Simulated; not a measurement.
# Fe8Ti4, PBE: a self-consistent calculation at fixed positions

Program: an electronic-structure code (development build), plane waves with its own PAW datasets. The cell is disordered. It was generated, and needn't be a real material.

## Input

Lengths are in Å, energies in eV and positions fractional. Keys for the starting density, mixing and convergence are left out.

```yaml
crystal:
  lattice:
    - [5.783496, -0.011396, -0.241951]
    - [0.822639, 5.418073, -0.30849]
    - [-0.062656, -0.441738, 5.115302]
  atoms:
    - { symbol: Fe, position: [0.250295, 0.316021, 0.805505] }
    - { symbol: Fe, position: [0.006753, 0.629306, 0.633623] }
    - { symbol: Ti, position: [0.924149, 0.063011, 0.831171] }
    - { symbol: Ti, position: [0.576971, 0.199729, 0.113436] }
    - { symbol: Ti, position: [0.987731, 0.852743, 0.262342] }
    - { symbol: Ti, position: [0.334253, 0.847851, 0.771042] }
    - { symbol: Fe, position: [0.665414, 0.631218, 0.324537] }
    - { symbol: Fe, position: [0.592964, 0.031171, 0.52749] }
    - { symbol: Fe, position: [0.719289, 0.722875, 0.918655] }
    - { symbol: Fe, position: [0.357079, 0.476838, 0.453223] }
    - { symbol: Fe, position: [0.867404, 0.281272, 0.456933] }
    - { symbol: Fe, position: [0.17911, 0.191693, 0.194425] }
kpoints:
  mp_grid: { grid: [3, 4, 4], shift: [0.5, 0.0, 0.5] }
magnetization:
  spin_polarized: false
scf:
  occupations: { method: fermi_dirac }
  lower_state_search: "off"
hamiltonian:
  pseudopotentials: { kind: paw }
  xc: pbe
basis:
  ecutwfc: 420
```

## Result

- Free energy: -45836.5135 eV per cell, -3819.7095 eV per atom (its zero depends on the PAW datasets)
- Energy extrapolated to zero smearing: -45836.1860 eV per cell
- Valence electrons: 176
- k-points at the start of the run: 24
- Spin: not polarised

Electrons near each atom are the smooth valence density's integral over a sphere (radii in Å: Fe 1.40, Ti 1.40). The spheres may overlap, only waves up to 11 Å⁻¹ are summed, and the values aren't ionic charges.

| Atom | Electrons |
|---|---|
| Fe 1 | 16.08 |
| Fe 2 | 16.53 |
| Ti 3 | 11.60 |
| Ti 4 | 11.43 |
| Ti 5 | 11.34 |
| Ti 6 | 11.34 |
| Fe 7 | 16.24 |
| Fe 8 | 16.12 |
| Fe 9 | 16.12 |
| Fe 10 | 16.27 |
| Fe 11 | 16.40 |
| Fe 12 | 16.30 |

Long-wave Fourier components of the smooth valence density, as its integral over the cell times exp(-iG·r), in electrons:

| h k l | d, Å | Re | Im |
|---|---|---|---|
| 1 0 0 | 5.720 | 4.31 | 7.33 |
| 0 1 0 | 5.376 | -1.10 | -7.53 |
| 0 0 1 | 5.079 | -21.9 | 1.50 |
| 1 1 0 | 4.234 | -22.1 | 7.63 |
| 0 1 -1 | 3.973 | 27.7 | -1.14 |
| 1 0 -1 | 3.862 | -10.3 | -10.6 |
| 1 0 1 | 3.737 | 11.6 | 1.30 |
| 1 -1 0 | 3.663 | 23.5 | 8.40 |
| 1 1 -1 | 3.486 | 1.49 | 0.76 |
| 0 1 1 | 3.464 | 4.83 | 3.76 |
| 1 -1 1 | 3.078 | 17.3 | -27.6 |
| 1 1 1 | 3.060 | -19.4 | -20.6 |
| 1 -1 -1 | 2.874 | 35.7 | 7.55 |
| 2 0 0 | 2.860 | -10.3 | -4.60 |

This state isn't known to be the ground state.
